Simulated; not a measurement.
# Li4Se8Zn2Sn2, PBE: a self-consistent calculation at fixed positions

Program: an electronic-structure code (development build), plane waves with its own PAW datasets. The cell is a crystal's, with a point defect. It was generated, and needn't be a real material.

## Input

Lengths are in Å, energies in eV and positions fractional. Keys for the starting density, mixing and convergence are left out.

```yaml
crystal:
  lattice:
    - [6.941854, 0.137708, -0.039158]
    - [0.144826, 6.968997, 0.231534]
    - [-0.056296, 0.273971, 8.207566]
  atoms:
    - { symbol: Li, position: [0.359419, 0.181754, 0.361383] }
    - { symbol: Li, position: [0.89457, 0.843259, 0.866758] }
    - { symbol: Se, position: [0.364609, 0.671922, 0.071832] }
    - { symbol: Li, position: [0.866112, 0.345793, 0.606157] }
    - { symbol: Zn, position: [0.380373, 0.673643, 0.599463] }
    - { symbol: Zn, position: [0.840245, 0.320592, 0.107184] }
    - { symbol: Sn, position: [0.838736, 0.819288, 0.355302] }
    - { symbol: Sn, position: [0.377869, 0.176309, 0.85813] }
    - { symbol: Se, position: [0.494669, 0.823734, 0.338443] }
    - { symbol: Se, position: [0.015686, 0.171406, 0.862977] }
    - { symbol: Se, position: [0.503854, 0.324476, 0.599762] }
    - { symbol: Se, position: [0.999573, 0.670991, 0.108889] }
    - { symbol: Se, position: [0.493765, 0.821157, 0.868999] }
    - { symbol: Se, position: [0.993284, 0.170422, 0.363419] }
    - { symbol: Se, position: [0.011106, 0.67413, 0.601668] }
    - { symbol: Li, position: [0.491953, 0.307566, 0.114017] }
kpoints:
  mp_grid: { grid: [3, 3, 3], shift: [0.0, 0.5, 0.5] }
magnetization:
  spin_polarized: false
scf:
  occupations: { method: fermi_dirac }
  lower_state_search: "off"
hamiltonian:
  pseudopotentials: { kind: paw }
  xc: pbe
basis:
  ecutwfc: 420
```

## Result

- Free energy: -63263.4310 eV per cell, -3953.9644 eV per atom (its zero depends on the PAW datasets)
- Energy extrapolated to zero smearing: -63263.3625 eV per cell
- Valence electrons: 192
- k-points at the start of the run: 14
- Spin: not polarised

Electrons near each atom are the smooth valence density's integral over a sphere (radii in Å: Li 1.40, Se 1.40, Zn 1.40, Sn 1.40). The spheres may overlap, only waves up to 11 Å⁻¹ are summed, and the values aren't ionic charges.

| Atom | Electrons |
|---|---|
| Li 1 | 2.68 |
| Li 2 | 2.83 |
| Se 3 | 15.26 |
| Li 4 | 2.81 |
| Zn 5 | 11.15 |
| Zn 6 | 11.08 |
| Sn 7 | 12.36 |
| Sn 8 | 12.39 |
| Se 9 | 15.16 |
| Se 10 | 15.10 |
| Se 11 | 15.13 |
| Se 12 | 15.04 |
| Se 13 | 15.32 |
| Se 14 | 15.01 |
| Se 15 | 15.10 |
| Li 16 | 2.76 |

Long-wave Fourier components of the smooth valence density, as the integral over the cell of the density times exp(-iG·r), in electrons:

| h k l | d, Å | Re | Im |
|---|---|---|---|
| 0 0 1 | 8.193 | 2.99 | -0.60 |
| 0 1 0 | 6.953 | 0.64 | 21.4 |
| 1 0 0 | 6.937 | 0.34 | -8.43 |
| 0 1 1 | 5.486 | 17.3 | -3.83 |
| 1 0 -1 | 5.333 | -15.7 | 9.28 |
| 1 0 1 | 5.257 | 18.5 | -24.7 |
| 0 1 -1 | 5.135 | -14.4 | -1.02 |
| 1 1 0 | 5.015 | 6.64 | -12.2 |
| 1 -1 0 | 4.812 | -8.50 | 18.8 |
| 1 1 1 | 4.351 | -7.23 | -18.9 |
| 1 -1 -1 | 4.256 | -27.3 | 3.47 |
| 1 1 -1 | 4.207 | 5.62 | -16.6 |
| 0 0 2 | 4.097 | 8.94 | 3.56 |
| 1 -1 1 | 4.051 | -1.33 | 13.3 |

This state isn't known to be the ground state.
